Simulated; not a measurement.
# AlNa, PBE: a self-consistent calculation at fixed positions

Program: an electronic-structure code (development build), plane waves with its own PAW datasets. The system is an isolated atom, molecule or cluster in a periodic box.

## Input

Lengths are in Å, energies in eV and positions fractional. Keys for the starting density, mixing and convergence are left out.

```yaml
crystal:
  lattice:
    - [10.644403, 0.0, 0.0]
    - [0.0, 12.211633, 0.0]
    - [0.0, 0.0, 11.071021]
  atoms:
    - { symbol: Al, position: [0.893577, 0.136723, 0.338926] }
    - { symbol: Na, position: [0.080103, 0.212012, 0.451753] }
kpoints:
  mp_grid: { grid: [1, 1, 1], shift: [0.0, 0.0, 0.0] }
magnetization:
  spin_polarized: false
scf:
  occupations: { method: fermi_dirac }
  lower_state_search: "off"
hamiltonian:
  pseudopotentials: { kind: paw }
  xc: pbe
basis:
  ecutwfc: 420
```

## Result

- Free energy: -2019.7535 eV per cell, -1009.8768 eV per atom (its zero depends on the PAW datasets)
- Energy extrapolated to zero smearing: -2019.6489 eV per cell
- Valence electrons: 12
- k-points at the start of the run: 1
- Spin: not polarised

Electrons near each atom are the smooth valence density's integral over a sphere (radii in Å: Al 1.40, Na 1.40). The spheres may overlap, only waves up to 11 Å⁻¹ are summed, and the values aren't ionic charges.

| Atom | Electrons |
|---|---|
| Al 1 | 1.65 |
| Na 2 | 8.35 |

Long-wave Fourier components of the smooth valence density, as its integral over the cell times exp(-iG·r), in electrons:

| h k l | d, Å | Re | Im |
|---|---|---|---|
| 0 1 0 | 12.212 | 3.90 | -10.5 |
| 0 0 1 | 11.071 | -9.60 | -4.92 |
| 1 0 0 | 10.644 | 9.58 | -2.40 |
| 0 1 1 | 8.202 | -6.73 | 6.74 |
| 0 1 -1 | 8.202 | 1.29 | 10.7 |
| 1 1 0 | 8.024 | 0.17 | -8.47 |
| 1 -1 0 | 8.024 | 5.70 | 8.62 |
| 1 0 1 | 7.673 | -7.87 | -0.64 |
| 1 0 -1 | 7.673 | -8.04 | 6.77 |
| 1 1 1 | 6.497 | -1.68 | 6.70 |
| 1 1 -1 | 6.497 | 3.54 | 8.87 |
| 1 -1 1 | 6.497 | -1.65 | -8.54 |
| 1 -1 -1 | 6.497 | -8.92 | -5.16 |
| 0 2 0 | 6.106 | -7.41 | -5.74 |

This state isn't known to be the ground state.
